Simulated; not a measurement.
# Ag4In2Li2, PBE: a self-consistent calculation at fixed positions

Program: an electronic-structure code (development build), plane waves with its own PAW datasets. The cell is strained, with displaced atoms. It was generated, and needn't be a real material.

## Input

Lengths are in Å, energies in eV and positions fractional. Keys for the starting density, mixing and convergence are left out.

```yaml
crystal:
  lattice:
    - [-3.20018, 6.400827, 3.372034]
    - [3.418376, 0.021333, 3.547564]
    - [3.382591, 3.26306, 0.057118]
  atoms:
    - { symbol: Ag, position: [0.07865, 0.43385, 0.1899] }
    - { symbol: Ag, position: [0.623584, 0.731717, 0.322509] }
    - { symbol: Ag, position: [0.319337, 0.142004, 0.76263] }
    - { symbol: Ag, position: [0.835461, 0.595189, 0.855462] }
    - { symbol: In, position: [0.024294, 0.073109, 0.922653] }
    - { symbol: In, position: [0.550411, 0.43884, 0.075458] }
    - { symbol: Li, position: [0.320131, 0.790623, 0.339146] }
    - { symbol: Li, position: [0.707549, 0.215246, 0.618658] }
kpoints:
  mp_grid: { grid: [3, 4, 5], shift: [0.0, 0.0, 0.5] }
magnetization:
  spin_polarized: false
scf:
  occupations: { method: fermi_dirac }
  lower_state_search: "off"
hamiltonian:
  pseudopotentials: { kind: paw }
  xc: pbe
basis:
  ecutwfc: 420
```

## Result

- Free energy: -41964.2231 eV per cell, -5245.5279 eV per atom (its zero depends on the PAW datasets)
- Energy extrapolated to zero smearing: -41964.1850 eV per cell
- Valence electrons: 108
- k-points at the start of the run: 31
- Spin: not polarised

Electrons near each atom are the smooth valence density's integral over a sphere (radii in Å: Ag 1.40, In 1.40, Li 1.40). The spheres may overlap, only waves up to 11 Å⁻¹ are summed, and the values aren't ionic charges.

| Atom | Electrons |
|---|---|
| Ag 1 | 18.06 |
| Ag 2 | 18.23 |
| Ag 3 | 18.31 |
| Ag 4 | 18.41 |
| In 5 | 11.77 |
| In 6 | 11.94 |
| Li 7 | 2.90 |
| Li 8 | 2.88 |

Long-wave Fourier components of the smooth valence density, as the integral over the cell of the density times exp(-iG·r), in electrons:

| h k l | d, Å | Re | Im |
|---|---|---|---|
| 1 0 0 | 7.535 | 3.12 | 5.19 |
| 0 1 0 | 4.196 | -18.0 | -2.18 |
| 0 1 1 | 4.101 | 4.22 | 10.9 |
| 1 0 1 | 3.947 | 19.8 | 6.16 |
| 1 1 1 | 3.932 | 1.70 | -6.48 |
| 1 -1 0 | 3.896 | 21.3 | -9.92 |
| 0 0 1 | 3.850 | 22.6 | -0.90 |
| 2 0 0 | 3.768 | 4.59 | -10.3 |
| 1 1 0 | 3.473 | -29.6 | -23.8 |
| 1 -1 -1 | 3.343 | -28.9 | -17.8 |
| 2 0 1 | 3.226 | -28.2 | -16.7 |
| 2 1 1 | 3.084 | -2.76 | -2.07 |
| 1 0 -1 | 3.071 | 8.52 | -4.40 |
| 2 -1 0 | 3.012 | -10.9 | 15.0 |

This state isn't known to be the ground state.
